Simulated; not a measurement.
# Li2O2Cu, a composed functional: a self-consistent calculation at fixed positions

Program: an electronic-structure code (development build), plane waves with its own PAW datasets. The cell is a slab in vacuum. It was generated, and needn't be a real material.

## Input

Lengths are in Å, energies in eV and positions fractional. Keys for the starting density, mixing and convergence are left out.

```yaml
crystal:
  lattice:
    - [3.584074, 0.0, 0.0]
    - [0.051767, -2.83623, 0.0]
    - [0.0, 0.0, 20.60307942]
  atoms:
    - { symbol: Li, position: [0.997063, 0.896754, 0.46987762] }
    - { symbol: Li, position: [0.448645, 0.529656, 0.45249384] }
    - { symbol: O, position: [0.528238, 0.963695, 0.50628539] }
    - { symbol: O, position: [0.901742, 0.397767, 0.41255969] }
    - { symbol: Cu, position: [0.395009, 0.397679, 0.58744031] }
kpoints:
  mp_grid: { grid: [5, 6, 1], shift: [0.5, 0.0, 0.0] }
magnetization:
  spin_polarized: true
scf:
  occupations: { method: gaussian, width: 0.0289 }
hamiltonian:
  pseudopotentials: { kind: paw }
  xc:
    exchange: { pbe: { weight: 1.0, kappa: 0.981, mu: 0.2218 } }
    correlation: pbe
efield:
  axis: 3
  dipole_correction: true
basis:
  ecutwfc: 420
```

## Result

- Free energy: -8171.7995 eV per cell, -1634.3599 eV per atom (its zero depends on the PAW datasets)
- Energy extrapolated to zero smearing: -8171.7988 eV per cell
- Valence electrons: 37
- k-points at the start of the run: 16
- Spin: collinear
- Total spin moment of the cell: about 1.1 μB

Electrons near each atom are the smooth valence density's integral over a sphere (radii in Å: Li 1.40, O 0.95, Cu 1.40). The spheres may overlap, only waves up to 11 Å⁻¹ are summed, and the values aren't ionic charges. The spin moments are the program's own, from other spheres that don't overlap.

| Atom | Electrons | Spin moment, μB |
|---|---|---|
| Li 1 | 4.17 | 0.01 |
| Li 2 | 4.49 | 0.00 |
| O 3 | 5.61 | 0.12 |
| O 4 | 5.42 | 0.79 |
| Cu 5 | 18.02 | 0.05 |

Long-wave Fourier components of the smooth valence density, as its integral over the cell times exp(-iG·r), in electrons:

| h k l | d, Å | Re | Im |
|---|---|---|---|
| 0 0 1 | 20.603 | -32.9 | 5.50 |
| 0 0 2 | 10.302 | 21.9 | -9.02 |
| 0 0 3 | 6.868 | -7.73 | 9.35 |
| 0 0 4 | 5.151 | -5.11 | -6.45 |
| 0 0 5 | 4.121 | 13.1 | 1.35 |
| 1 0 0 | 3.583 | -13.1 | -6.36 |
| 1 0 1 | 3.530 | 18.0 | -3.11 |
| 1 0 -1 | 3.530 | 5.55 | 13.8 |
| 0 0 6 | 3.434 | -14.7 | 4.32 |
| 1 0 2 | 3.385 | -18.6 | 11.6 |
| 1 0 -2 | 3.385 | 2.20 | -16.8 |
| 1 0 3 | 3.177 | 14.7 | -16.6 |
| 1 0 -3 | 3.177 | -7.74 | 14.7 |
| 0 0 7 | 2.943 | 10.5 | -8.82 |

This state isn't known to be the ground state.
